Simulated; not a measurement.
# Si7Hf4, a composed functional: a self-consistent calculation at fixed positions

Program: an electronic-structure code (development build), plane waves with its own PAW datasets. The cell is a crystal's, with a point defect. It was generated, and needn't be a real material.

## Input

Lengths are in Å, energies in eV and positions fractional. Keys for the starting density, mixing and convergence are left out.

```yaml
crystal:
  lattice:
    - [3.670718, -0.077066, 0.009372]
    - [1.988252, -7.209798, -0.00415]
    - [-0.018585, -0.008832, -7.131973]
  atoms:
    - { symbol: Si, position: [0.430866, 0.106771, 0.385673] }
    - { symbol: Si, position: [0.412963, 0.117512, 0.906401] }
    - { symbol: Si, position: [0.553288, 0.864877, 0.123258] }
    - { symbol: Si, position: [0.555393, 0.880796, 0.643924] }
    - { symbol: Hf, position: [0.061343, 0.760452, 0.36925] }
    - { symbol: Hf, position: [0.01398, 0.816781, 0.86589] }
    - { symbol: Hf, position: [0.850917, 0.25604, 0.106022] }
    - { symbol: Hf, position: [0.853053, 0.22382, 0.585901] }
    - { symbol: Si, position: [0.814874, 0.46511, 0.837099] }
    - { symbol: Si, position: [0.268488, 0.526706, 0.121642] }
    - { symbol: Si, position: [0.243255, 0.52649, 0.628131] }
kpoints:
  mp_grid: { grid: [5, 3, 3], shift: [0.0, 0.0, 0.5] }
magnetization:
  spin_polarized: false
scf:
  occupations: { method: fermi_dirac }
  lower_state_search: "off"
hamiltonian:
  pseudopotentials: { kind: paw }
  xc: { exchange: r2scan, correlation: pbesol }
basis:
  ecutwfc: 500
```

## Result

- Free energy: -67469.1287 eV per cell, -6133.5572 eV per atom (its zero depends on the PAW datasets)
- Energy extrapolated to zero smearing: -67469.0633 eV per cell
- Valence electrons: 132
- k-points at the start of the run: 23
- Spin: not polarised

Electrons near each atom are the smooth valence density's integral over a sphere (radii in Å: Si 1.40, Hf 1.40). The spheres may overlap, only waves up to 11 Å⁻¹ are summed, and the values aren't ionic charges.

| Atom | Electrons |
|---|---|
| Si 1 | 3.78 |
| Si 2 | 3.78 |
| Si 3 | 3.76 |
| Si 4 | 3.89 |
| Hf 5 | 24.22 |
| Hf 6 | 24.46 |
| Hf 7 | 24.28 |
| Hf 8 | 24.17 |
| Si 9 | 3.77 |
| Si 10 | 3.57 |
| Si 11 | 3.70 |

Long-wave Fourier components of the smooth valence density, as its integral over the cell times exp(-iG·r), in electrons:

| h k l | d, Å | Re | Im |
|---|---|---|---|
| 0 1 0 | 7.167 | 14.1 | -0.95 |
| 0 0 1 | 7.132 | 0.28 | 0.64 |
| 0 1 1 | 5.062 | -1.06 | 5.43 |
| 0 1 -1 | 5.048 | 1.06 | -6.38 |
| 1 1 0 | 3.590 | 44.2 | 14.4 |
| 0 2 0 | 3.583 | -64.6 | 11.8 |
| 0 0 2 | 3.566 | 9.89 | 0.75 |
| 1 0 0 | 3.518 | 54.4 | 19.7 |
| 1 1 -1 | 3.213 | -0.80 | -3.07 |
| 0 2 1 | 3.205 | -0.39 | 21.5 |
| 1 1 1 | 3.201 | -3.67 | -3.26 |
| 0 2 -1 | 3.198 | 10.3 | 6.44 |
| 0 1 2 | 3.196 | -62.3 | -8.39 |
| 0 1 -2 | 3.189 | 64.8 | -24.8 |

This state isn't known to be the ground state.
